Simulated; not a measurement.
# TlS2Cr, a composed functional: a self-consistent calculation at fixed positions

Program: an electronic-structure code (development build), plane waves with its own PAW datasets. The cell is strained, with displaced atoms. It was generated, and needn't be a real material.

## Input

Lengths are in Å, energies in eV and positions fractional. Keys for the starting density, mixing and convergence are left out.

```yaml
crystal:
  lattice:
    - [3.610248, 0.031818, 0.028817]
    - [-1.777569, 3.046673, -0.003038]
    - [-1.736426, 1.032064, 7.401792]
  atoms:
    - { symbol: Tl, position: [0.180913, 0.825664, 0.506278] }
    - { symbol: S, position: [0.385714, 0.604081, 0.173019] }
    - { symbol: Cr, position: [0.029794, 0.973888, 0.008398], spin: 3.0 }
    - { symbol: S, position: [0.600328, 0.385751, 0.83004] }
kpoints:
  mp_grid: { grid: [6, 6, 3], shift: [0, 0, 0] }
magnetization:
  spin_polarized: true
scf:
  occupations: { method: fermi_dirac }
hamiltonian:
  pseudopotentials: { kind: paw }
  xc:
    exchange: pbe
    correlation: pbe
    exx: { coeff: 0.422, omega: 0.224 }
basis:
  ecutwfc: 420
```

## Result

- Free energy: -16635.5842 eV per cell, -4158.8961 eV per atom (its zero depends on the PAW datasets)
- Energy extrapolated to zero smearing: -16635.5841 eV per cell
- Valence electrons: 39
- k-points at the start of the run: 56
- Spin: collinear
- Total spin moment of the cell: about 3.0 μB

Electrons near each atom are the smooth valence density's integral over a sphere (radii in Å: Tl 1.40, S 1.32, Cr 1.40). The spheres may overlap, only waves up to 11 Å⁻¹ are summed, and the values aren't ionic charges. The spin moments are the program's own, from other spheres that don't overlap.

| Atom | Electrons | Spin moment, μB |
|---|---|---|
| Tl 1 | 11.16 | 0.00 |
| S 2 | 5.49 | -0.09 |
| Cr 3 | 13.33 | 2.82 |
| S 4 | 5.45 | -0.08 |

Long-wave Fourier components of the smooth valence density, as its integral over the cell times exp(-iG·r), in electrons:

| h k l | d, Å | Re | Im |
|---|---|---|---|
| 0 0 1 | 7.412 | 6.46 | -0.27 |
| 0 0 2 | 3.706 | 14.7 | -1.67 |
| 1 0 0 | 3.111 | 7.92 | -8.53 |
| 1 -1 -1 | 3.052 | 8.86 | 2.89 |
| 0 1 0 | 3.031 | 8.21 | 7.65 |
| 1 0 -1 | 3.003 | 7.02 | 5.01 |
| 1 -1 0 | 2.981 | 5.57 | -8.61 |
| 0 1 1 | 2.958 | 6.80 | -4.92 |
| 1 0 1 | 2.751 | 1.91 | 3.57 |
| 1 -1 -2 | 2.687 | 1.00 | -7.40 |
| 0 1 -1 | 2.674 | 1.89 | -3.84 |
| 1 -1 1 | 2.547 | 14.8 | 1.14 |
| 1 0 -2 | 2.541 | 14.5 | -5.45 |
| 0 1 2 | 2.530 | 14.7 | 5.37 |

This state isn't known to be the ground state.
